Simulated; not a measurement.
# Se4Cs2Fe2, a composed functional: a self-consistent calculation at fixed positions

Program: an electronic-structure code (development build), plane waves with its own PAW datasets. The cell is a known structure type with other elements put in, at an estimated volume. It was generated, and needn't be a real material.

## Input

Lengths are in Å, energies in eV and positions fractional. Keys for the starting density, mixing and convergence are left out.

```yaml
crystal:
  lattice:
    - [0.0, 5.738666, 0.0]
    - [6.257655, -2.869333, 0.0]
    - [3.508259, 0.0, -6.55249]
  atoms:
    - { symbol: Se, position: [0.5357, 0.0714, 0.7101] }
    - { symbol: Se, position: [0.4643, 0.9286, 0.2899] }
    - { symbol: Cs, position: [0.1752, 0.3504, 0.3686] }
    - { symbol: Cs, position: [0.8248, 0.6496, 0.6314] }
    - { symbol: Fe, position: [0.2493, 0.0, 0.0] }
    - { symbol: Fe, position: [0.7507, 0.0, 0.0] }
    - { symbol: Se, position: [0.1783, 0.3566, 0.9093] }
    - { symbol: Se, position: [0.8217, 0.6434, 0.0907] }
kpoints:
  mp_grid: { grid: [2, 2, 2], shift: [0, 0, 0] }
magnetization:
  spin_polarized: false
scf:
  occupations: { method: fermi_dirac }
hamiltonian:
  pseudopotentials: { kind: paw }
  xc: { preset: r2scan0, exx: 0.34 }
basis:
  ecutwfc: 500
```

## Result

The hybrid ran on the mesh above. Its free energy and density were then corrected to a 4×3×3 mesh, by adding the change that an r2SCAN run showed between the two meshes.

- Free energy: -42247.0277 eV per cell, -5280.8785 eV per atom (its zero depends on the PAW datasets)
- Valence electrons: 114
- k-points at the start of the run: 6
- Spin: not polarised

Electrons near each atom are the smooth valence density's integral over a sphere (radii in Å: Se 1.40, Cs 1.40, Fe 1.40). The spheres may overlap, only waves up to 11 Å⁻¹ are summed, and the values aren't ionic charges.

| Atom | Electrons |
|---|---|
| Se 1 | 14.99 |
| Se 2 | 14.99 |
| Cs 3 | 6.70 |
| Cs 4 | 6.70 |
| Fe 5 | 15.42 |
| Fe 6 | 15.42 |
| Se 7 | 14.99 |
| Se 8 | 14.99 |

Long-wave Fourier components of the smooth valence density, as its integral over the cell times exp(-iG·r), in electrons:

| h k l | d, Å | Re | Im |
|---|---|---|---|
| 0 0 1 | 6.553 | 37.5 | 0.00 |
| 0 1 1 | 5.770 | 29.0 | 0.00 |
| 0 1 0 | 5.517 | 29.0 | 0.00 |
| 1 0 0 | 5.091 | -9.47 | 0.00 |
| 1 -1 0 | 5.091 | -9.47 | 0.00 |
| 1 0 1 | 4.526 | 13.4 | 0.00 |
| 1 -1 -1 | 4.526 | 13.4 | 0.00 |
| 0 1 2 | 3.681 | 18.7 | 0.00 |
| 1 0 -1 | 3.653 | 11.3 | 0.00 |
| 1 -1 1 | 3.653 | 11.3 | 0.00 |
| 0 1 -1 | 3.486 | -5.55 | 0.00 |
| 1 1 1 | 3.363 | -25.6 | 0.00 |
| 1 -2 -1 | 3.363 | -25.6 | 0.00 |
| 0 0 2 | 3.276 | 12.4 | 0.00 |

This state isn't known to be the ground state.
